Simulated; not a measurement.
# GaRh, revPBE: a self-consistent calculation at fixed positions

Program: an electronic-structure code (development build), plane waves with its own PAW datasets. The cell is strained, with displaced atoms. It was generated, and needn't be a real material.

## Input

Lengths are in Å, energies in eV and positions fractional. Keys for the starting density, mixing and convergence are left out.

```yaml
crystal:
  lattice:
    - [3.065653, 0.009062, -0.015034]
    - [0.009062, 3.047519, -0.007199]
    - [-0.015034, -0.007199, 3.089734]
  atoms:
    - { symbol: Ga, position: [0.930364, 0.98054, 0.009672] }
    - { symbol: Rh, position: [0.500051, 0.450462, 0.415431] }
kpoints:
  mp_grid: { grid: [6, 6, 6], shift: [0.5, 0.5, 0.5] }
magnetization:
  spin_polarized: true
scf:
  occupations: { method: gaussian, width: 0.045 }
hamiltonian:
  pseudopotentials: { kind: paw }
  xc: revpbe
basis:
  ecutwfc: 420
```

## Result

- Free energy: -10196.1510 eV per cell, -5098.0755 eV per atom (its zero depends on the PAW datasets)
- Energy extrapolated to zero smearing: -10196.1503 eV per cell
- Valence electrons: 30
- k-points at the start of the run: 108
- Spin: collinear, with every site's spin moment under 0.01 μB

Electrons near each atom are the smooth valence density's integral over a sphere (radii in Å: Ga 1.40, Rh 1.40). The spheres may overlap, only waves up to 11 Å⁻¹ are summed, and the values aren't ionic charges.

| Atom | Electrons |
|---|---|
| Ga 1 | 12.38 |
| Rh 2 | 16.46 |

Long-wave Fourier components of the smooth valence density, as the integral over the cell of the density times exp(-iG·r), in electrons:

| h k l | d, Å | Re | Im |
|---|---|---|---|
| 0 0 1 | 3.090 | -0.27 | -6.19 |
| 1 0 0 | 3.066 | -2.63 | 3.94 |
| 0 1 0 | 3.047 | -1.28 | -2.24 |
| 1 0 -1 | 2.187 | 13.0 | -0.31 |
| 0 1 -1 | 2.175 | 14.6 | -0.30 |
| 1 1 0 | 2.168 | 13.4 | 6.19 |
| 1 0 1 | 2.166 | 13.3 | 6.49 |
| 0 1 1 | 2.165 | 12.3 | 6.02 |
| 1 -1 0 | 2.155 | 14.0 | -0.01 |
| 1 1 -1 | 1.783 | -0.24 | 4.88 |
| 1 -1 -1 | 1.770 | 2.22 | 6.36 |
| 1 1 1 | 1.766 | 1.90 | -1.04 |
| 1 -1 1 | 1.764 | 0.79 | 0.40 |
| 0 0 2 | 1.545 | 7.47 | 2.85 |

This state isn't known to be the ground state.
